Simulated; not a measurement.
# Ta3In5Zn, HSE06: a self-consistent calculation at fixed positions

Program: an electronic-structure code (development build), plane waves with its own PAW datasets. The cell is a crystal's, with a point defect. It was generated, and needn't be a real material.

## Input

Lengths are in Å, energies in eV and positions fractional. Keys for the starting density, mixing and convergence are left out.

```yaml
crystal:
  lattice:
    - [2.653833, 4.593529, -0.000698]
    - [-2.657029, 4.595374, -0.000613]
    - [-0.000132, -0.001168, 8.192097]
  atoms:
    - { symbol: Ta, position: [0.484732, 0.490349, 0.49517] }
    - { symbol: Ta, position: [0.503451, 0.00393, 0.846224] }
    - { symbol: Ta, position: [0.995985, 0.526496, 0.175328] }
    - { symbol: In, position: [0.168397, 0.180087, 0.503406] }
    - { symbol: In, position: [0.826124, 0.340489, 0.835023] }
    - { symbol: In, position: [0.658167, 0.175381, 0.158529] }
    - { symbol: Zn, position: [0.86167, 0.810319, 0.495341] }
    - { symbol: In, position: [0.125996, 0.706507, 0.84308] }
    - { symbol: In, position: [0.319757, 0.823734, 0.155522] }
kpoints:
  mp_grid: { grid: [3, 3, 1], shift: [0, 0, 0] }
magnetization:
  spin_polarized: false
scf:
  occupations: { method: fermi_dirac, width: 0.0166 }
hamiltonian:
  pseudopotentials: { kind: paw }
  xc: hse06
basis:
  ecutwfc: 420
```

## Result

The hybrid ran on the mesh above. Its free energy and density were then corrected to a 4×4×3 mesh, by adding the change that a PBE run showed between the two meshes.

- Free energy: -61120.3881 eV per cell, -6791.1542 eV per atom (its zero depends on the PAW datasets)
- Valence electrons: 116
- k-points at the start of the run: 5
- Spin: not polarised

Electrons near each atom are the smooth valence density's integral over a sphere (radii in Å: Ta 1.40, In 1.40, Zn 1.40). The spheres may overlap, only waves up to 11 Å⁻¹ are summed, and the values aren't ionic charges.

| Atom | Electrons |
|---|---|
| Ta 1 | 10.76 |
| Ta 2 | 10.85 |
| Ta 3 | 10.84 |
| In 4 | 11.50 |
| In 5 | 11.54 |
| In 6 | 11.57 |
| Zn 7 | 11.13 |
| In 8 | 11.56 |
| In 9 | 11.58 |

Long-wave Fourier components of the smooth valence density, as its integral over the cell times exp(-iG·r), in electrons:

| h k l | d, Å | Re | Im |
|---|---|---|---|
| 0 0 1 | 8.192 | 2.84 | -0.93 |
| 0 1 0 | 4.599 | -0.33 | 2.33 |
| 1 0 0 | 4.597 | 4.06 | -0.40 |
| 1 1 0 | 4.595 | 1.23 | 4.88 |
| 0 0 2 | 4.096 | 3.98 | 1.46 |
| 0 1 -1 | 4.011 | 1.65 | 0.24 |
| 0 1 1 | 4.010 | 3.86 | 3.06 |
| 1 0 -1 | 4.009 | -0.85 | -0.33 |
| 1 0 1 | 4.008 | -4.19 | 4.15 |
| 1 1 -1 | 4.008 | 1.41 | -0.25 |
| 1 1 1 | 4.007 | 5.68 | -1.39 |
| 0 1 -2 | 3.059 | 2.28 | 1.30 |
| 0 1 2 | 3.059 | 0.82 | -0.44 |
| 1 0 -2 | 3.058 | 2.51 | -5.45 |

This state isn't known to be the ground state.
